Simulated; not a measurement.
# Ag4O4Ni2, r2SCAN: a self-consistent calculation at fixed positions

Program: an electronic-structure code (development build), plane waves with its own PAW datasets. The cell matches entry 1528977 of the Crystallography Open Database, at 0.974 times its volume per atom.

## Input

Lengths are in Å, energies in eV and positions fractional. Keys for the starting density, mixing and convergence are left out.

```yaml
crystal:
  lattice:
    - [0.0, 1.66829038, 15.92171882]
    - [2.88956078, 0.0, 0.0]
    - [0.0, -1.66829038, 7.96085941]
  atoms:
    - { symbol: Ag, position: [0.2137, 0.0, 0.2137] }
    - { symbol: Ag, position: [0.7137, 0.5, 0.2137] }
    - { symbol: Ag, position: [0.2863, 0.5, 0.7863] }
    - { symbol: Ag, position: [0.7863, 0.0, 0.7863] }
    - { symbol: O, position: [0.3762, 0.0, 0.3762] }
    - { symbol: O, position: [0.8762, 0.5, 0.3762] }
    - { symbol: O, position: [0.1238, 0.5, 0.6238] }
    - { symbol: O, position: [0.6238, 0.0, 0.6238] }
    - { symbol: Ni, position: [0.0, 0.0, 0.0] }
    - { symbol: Ni, position: [0.5, 0.5, 0.0] }
kpoints:
  mp_grid: { grid: [4, 6, 7], shift: [0.5, 0.0, 0.0] }
magnetization:
  spin_polarized: true
scf:
  occupations: { method: fermi_dirac }
hamiltonian:
  pseudopotentials: { kind: paw }
  xc: r2scan
basis:
  ecutwfc: 500
```

## Result

- Free energy: -44376.3578 eV per cell, -4437.6358 eV per atom (its zero depends on the PAW datasets)
- Energy extrapolated to zero smearing: -44376.2947 eV per cell
- Valence electrons: 136
- k-points at the start of the run: 56
- Spin: collinear
- Total spin moment of the cell: about 2.0 μB

Electrons near each atom are the smooth valence density's integral over a sphere (radii in Å: Ag 1.40, O 0.95, Ni 1.38). The spheres may overlap, only waves up to 11 Å⁻¹ are summed, and the values aren't ionic charges. The spin moments are the program's own, from other spheres that don't overlap.

| Atom | Electrons | Spin moment, μB |
|---|---|---|
| Ag 1 | 18.09 | -0.01 |
| Ag 2 | 18.09 | -0.01 |
| Ag 3 | 18.09 | -0.01 |
| Ag 4 | 18.09 | -0.01 |
| O 5 | 5.68 | -0.02 |
| O 6 | 5.68 | -0.02 |
| O 7 | 5.68 | -0.02 |
| O 8 | 5.68 | -0.02 |
| Ni 9 | 18.38 | 0.99 |
| Ni 10 | 18.38 | 0.99 |

Long-wave Fourier components of the smooth valence density, as its integral over the cell times exp(-iG·r), in electrons:

| h k l | d, Å | Re | Im |
|---|---|---|---|
| 2 0 1 | 7.961 | 5.17 | 0.00 |
| 4 0 2 | 3.980 | 17.4 | 0.00 |
| 6 0 3 | 2.654 | 53.4 | 0.00 |
| 0 0 1 | 2.489 | 23.2 | 0.00 |
| 1 1 0 | 2.489 | 23.2 | 0.00 |
| 1 -1 0 | 2.489 | 23.2 | 0.00 |
| 2 0 0 | 2.449 | -13.8 | 0.00 |
| 1 1 1 | 2.449 | -13.8 | 0.00 |
| 1 -1 1 | 2.449 | -13.8 | 0.00 |
| 2 0 2 | 2.308 | 33.4 | 0.00 |
| 3 1 1 | 2.308 | 33.4 | 0.00 |
| 3 -1 1 | 2.308 | 33.4 | 0.00 |
| 4 0 1 | 2.217 | 67.5 | 0.00 |
| 3 1 2 | 2.217 | 67.5 | 0.00 |

This state isn't known to be the ground state.
